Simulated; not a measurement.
# Ce2Si2Os2, PBEsol: a self-consistent calculation at fixed positions

Program: an electronic-structure code (development build), plane waves with its own PAW datasets. The cell is strained, with displaced atoms. It was generated, and needn't be a real material.

## Input

Lengths are in Å, energies in eV and positions fractional. Keys for the starting density, mixing and convergence are left out.

```yaml
crystal:
  lattice:
    - [4.102338, -0.010069, 0.043257]
    - [-0.010069, 4.166866, 0.122132]
    - [0.072213, 0.203886, 7.12397]
  atoms:
    - { symbol: Ce, position: [0.260782, 0.255992, 0.685259] }
    - { symbol: Ce, position: [0.749836, 0.753253, 0.322026] }
    - { symbol: Si, position: [0.238728, 0.246611, 0.176873] }
    - { symbol: Si, position: [0.752269, 0.749367, 0.819643] }
    - { symbol: Os, position: [0.748036, 0.26514, 0.995152] }
    - { symbol: Os, position: [0.249939, 0.752918, 0.001237] }
kpoints:
  mp_grid: { grid: [5, 4, 3], shift: [0.0, 0.0, 0.0] }
magnetization:
  spin_polarized: false
scf:
  occupations: { method: gaussian, width: 0.0431 }
  lower_state_search: "off"
hamiltonian:
  pseudopotentials: { kind: paw }
  xc: pbesol
basis:
  ecutwfc: 420
```

## Result

- Free energy: -36718.0741 eV per cell, -6119.6790 eV per atom (its zero depends on the PAW datasets)
- Energy extrapolated to zero smearing: -36718.0701 eV per cell
- Valence electrons: 64
- k-points at the start of the run: 31
- Spin: not polarised

Electrons near each atom are the smooth valence density's integral over a sphere (radii in Å: Ce 1.40, Si 1.40, Os 1.40). The spheres may overlap, only waves up to 11 Å⁻¹ are summed, and the values aren't ionic charges.

| Atom | Electrons |
|---|---|
| Ce 1 | 9.41 |
| Ce 2 | 9.38 |
| Si 3 | 3.94 |
| Si 4 | 3.98 |
| Os 5 | 15.19 |
| Os 6 | 15.17 |

Long-wave Fourier components of the smooth valence density, as its integral over the cell times exp(-iG·r), in electrons:

| h k l | d, Å | Re | Im |
|---|---|---|---|
| 0 0 1 | 7.114 | 23.4 | 0.55 |
| 0 1 0 | 4.162 | -0.98 | 0.05 |
| 1 0 0 | 4.102 | -0.43 | 0.01 |
| 0 1 1 | 3.686 | 7.66 | -0.65 |
| 1 0 1 | 3.586 | 7.49 | -0.75 |
| 0 0 2 | 3.557 | 11.2 | 0.80 |
| 1 0 -1 | 3.522 | -7.19 | 0.17 |
| 0 1 -1 | 3.505 | -8.85 | 0.16 |
| 1 -1 0 | 2.930 | -7.00 | -1.14 |
| 1 1 0 | 2.913 | 7.07 | -0.47 |
| 0 1 2 | 2.785 | -7.16 | 0.39 |
| 1 1 1 | 2.750 | 18.6 | -0.94 |
| 1 -1 -1 | 2.734 | -19.1 | -0.93 |
| 1 0 2 | 2.715 | -7.35 | 0.35 |

This state isn't known to be the ground state.
